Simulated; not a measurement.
# O2, PBE: a self-consistent calculation at fixed positions

Program: an electronic-structure code (development build), plane waves with its own PAW datasets. The system is an isolated atom, molecule or cluster in a periodic box.

## Input

Lengths are in Å, energies in eV and positions fractional. Keys for the starting density, mixing and convergence are left out.

```yaml
crystal:
  lattice:
    - [7.60609, 0.0, 0.0]
    - [0.0, 8.747653, 0.0]
    - [0.0, 0.0, 6.32657]
  atoms:
    - { symbol: O, position: [0.980773, 0.185264, 0.438611] }
    - { symbol: O, position: [0.982755, 0.314881, 0.41308] }
kpoints:
  mp_grid: { grid: [1, 1, 1], shift: [0.0, 0.0, 0.0] }
magnetization:
  spin_polarized: false
scf:
  occupations: { method: fermi_dirac }
  lower_state_search: "off"
hamiltonian:
  pseudopotentials: { kind: paw }
  xc: pbe
basis:
  ecutwfc: 420
```

## Result

- Free energy: -1128.8494 eV per cell, -564.4247 eV per atom (its zero depends on the PAW datasets)
- Energy extrapolated to zero smearing: -1128.7108 eV per cell
- Valence electrons: 12
- k-points at the start of the run: 1
- Spin: not polarised

Electrons near each atom are the smooth valence density's integral over a sphere (radii in Å: O 0.95). The spheres may overlap, only waves up to 11 Å⁻¹ are summed, and the values aren't ionic charges.

| Atom | Electrons |
|---|---|
| O 1 | 6.12 |
| O 2 | 6.12 |

Long-wave Fourier components of the smooth valence density, as its integral over the cell times exp(-iG·r), in electrons:

| h k l | d, Å | Re | Im |
|---|---|---|---|
| 0 1 0 | 8.748 | 0.00 | -10.5 |
| 1 0 0 | 7.606 | 11.2 | 1.29 |
| 0 0 1 | 6.327 | -9.82 | -4.94 |
| 1 1 0 | 5.740 | 1.13 | -9.83 |
| 1 -1 0 | 5.740 | -1.14 | 9.89 |
| 0 1 1 | 5.126 | -4.49 | 8.94 |
| 0 1 -1 | 5.126 | 4.18 | 8.31 |
| 1 0 1 | 4.864 | -8.70 | -5.71 |
| 1 0 -1 | 4.864 | -9.76 | 3.58 |
| 0 2 0 | 4.374 | -6.80 | 0.01 |
| 1 1 1 | 4.251 | -5.18 | 7.90 |
| 1 1 -1 | 4.251 | 3.02 | 8.24 |
| 1 -1 1 | 4.251 | 4.85 | -7.39 |
| 1 -1 -1 | 4.251 | -3.26 | -8.90 |

This state isn't known to be the ground state.
